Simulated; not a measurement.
# Ru2Lu2, r2SCAN with spin-orbit coupling: a self-consistent calculation at fixed positions

Program: an electronic-structure code (development build), plane waves with its own PAW datasets. The cell is strained, with displaced atoms. It was generated, and needn't be a real material.

## Input

Lengths are in Å, energies in eV and positions fractional. Keys for the starting density, mixing and convergence are left out.

```yaml
crystal:
  lattice:
    - [6.727005, -0.065413, -0.010012]
    - [-0.032706, 3.3397, 0.036718]
    - [-0.005006, 0.036718, 3.330149]
  atoms:
    - { symbol: Ru, position: [0.24682, 0.531304, 0.488205], spin: 2, spin_axis: [-0.0015, 0.01103, 0.99994] }
    - { symbol: Ru, position: [0.743631, 0.496765, 0.495463], spin: 2, spin_axis: [-0.0015, 0.01103, 0.99994] }
    - { symbol: Lu, position: [0.995135, 0.945865, 0.029776] }
    - { symbol: Lu, position: [0.494586, 0.993937, 0.017875] }
kpoints:
  mp_grid: { grid: [3, 5, 5], shift: [0.5, 0.5, 0.0] }
magnetization:
  noncollinear: true
  spin_orbit: true
scf:
  occupations: { method: fermi_dirac, width: 0.1392 }
hamiltonian:
  pseudopotentials: { kind: paw_fr }
  xc: r2scan
basis:
  ecutwfc: 500
```

## Result

- Free energy: -41207.8679 eV per cell, -10301.9670 eV per atom (its zero depends on the PAW datasets)
- Energy extrapolated to zero smearing: -41207.7408 eV per cell
- Valence electrons: 82
- k-points at the start of the run: 75
- Spin: spinor wavefunctions, with every site's spin moment under 0.01 μB

Electrons near each atom are the smooth valence density's integral over a sphere (radii in Å: Ru 1.40, Lu 1.40). The spheres may overlap, only waves up to 11 Å⁻¹ are summed, and the values aren't ionic charges.

| Atom | Electrons |
|---|---|
| Ru 1 | 15.19 |
| Ru 2 | 15.16 |
| Lu 3 | 23.13 |
| Lu 4 | 23.11 |

Long-wave Fourier components of the smooth valence density, as the integral over the cell of the density times exp(-iG·r), in electrons:

| h k l | d, Å | Re | Im |
|---|---|---|---|
| 1 0 0 | 6.726 | -0.29 | -0.09 |
| 2 0 0 | 3.363 | 15.2 | 1.08 |
| 0 1 0 | 3.339 | 14.4 | 8.70 |
| 0 0 1 | 3.329 | 14.9 | -6.56 |
| 1 -1 0 | 3.014 | -2.74 | -5.42 |
| 1 0 -1 | 2.987 | 0.41 | 1.19 |
| 1 0 1 | 2.981 | -0.41 | -1.35 |
| 1 1 0 | 2.968 | 1.16 | 4.84 |
| 2 -1 0 | 2.393 | 43.8 | -1.38 |
| 0 1 1 | 2.384 | 44.1 | 0.60 |
| 2 0 -1 | 2.369 | 43.4 | 6.33 |
| 2 0 1 | 2.363 | 43.8 | -0.82 |
| 2 1 0 | 2.347 | 42.3 | 6.77 |
| 0 1 -1 | 2.332 | 41.0 | 7.39 |

This state isn't known to be the ground state.
